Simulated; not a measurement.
# F6CrHg, PBE: a self-consistent calculation at fixed positions

Program: an electronic-structure code (development build), plane waves with its own PAW datasets. The cell is strained, with displaced atoms. It was generated, and needn't be a real material.

## Input

Lengths are in Å, energies in eV and positions fractional. Keys for the starting density, mixing and convergence are left out.

```yaml
crystal:
  lattice:
    - [5.305082, -0.031531, 0.027772]
    - [-2.679848, 4.379192, 0.109195]
    - [0.043957, -2.777163, 4.702155]
  atoms:
    - { symbol: F, position: [0.241807, 0.865827, 0.781287] }
    - { symbol: F, position: [0.918194, 0.161665, 0.779702] }
    - { symbol: F, position: [0.6217, 0.550516, 0.792883] }
    - { symbol: F, position: [0.758834, 0.133975, 0.210752] }
    - { symbol: F, position: [0.079778, 0.831514, 0.206485] }
    - { symbol: F, position: [0.382683, 0.460386, 0.214257] }
    - { symbol: Cr, position: [0.011406, 0.004913, 0.00851] }
    - { symbol: Hg, position: [0.50689, 0.010903, 0.503104] }
kpoints:
  mp_grid: { grid: [4, 5, 4], shift: [0.5, 0.5, 0.5] }
magnetization:
  spin_polarized: false
scf:
  occupations: { method: fermi_dirac }
  lower_state_search: "off"
hamiltonian:
  pseudopotentials: { kind: paw }
  xc: pbe
basis:
  ecutwfc: 420
```

## Result

- Free energy: -22039.8357 eV per cell, -2754.9795 eV per atom (its zero depends on the PAW datasets)
- Energy extrapolated to zero smearing: -22039.6610 eV per cell
- Valence electrons: 76
- k-points at the start of the run: 40
- Spin: not polarised

Electrons near each atom are the smooth valence density's integral over a sphere (radii in Å: F 0.96, Cr 1.40, Hg 1.40). The spheres may overlap, only waves up to 11 Å⁻¹ are summed, and the values aren't ionic charges.

| Atom | Electrons |
|---|---|
| F 1 | 6.68 |
| F 2 | 6.67 |
| F 3 | 6.66 |
| F 4 | 6.68 |
| F 5 | 6.69 |
| F 6 | 6.66 |
| Cr 7 | 14.30 |
| Hg 8 | 18.46 |

Long-wave Fourier components of the smooth valence density, as its integral over the cell times exp(-iG·r), in electrons:

| h k l | d, Å | Re | Im |
|---|---|---|---|
| 0 0 1 | 4.778 | 4.06 | -0.12 |
| 1 -1 0 | 4.368 | -1.97 | -0.56 |
| 1 0 0 | 4.347 | -2.16 | 0.11 |
| 0 1 -1 | 4.106 | -2.10 | 0.90 |
| 0 1 0 | 3.820 | 27.4 | -0.80 |
| 1 -1 1 | 3.812 | 27.5 | -1.07 |
| 1 0 -1 | 3.751 | 27.0 | -0.48 |
| 1 0 1 | 2.859 | 19.3 | -1.43 |
| 1 -1 -1 | 2.844 | 19.8 | 0.18 |
| 0 1 -2 | 2.695 | 18.4 | 1.14 |
| 2 -1 0 | 2.652 | 3.90 | -1.08 |
| 1 -2 1 | 2.562 | 5.10 | 0.03 |
| 1 1 -1 | 2.535 | 4.69 | -1.06 |
| 0 1 1 | 2.459 | -3.75 | 0.96 |

This state isn't known to be the ground state.
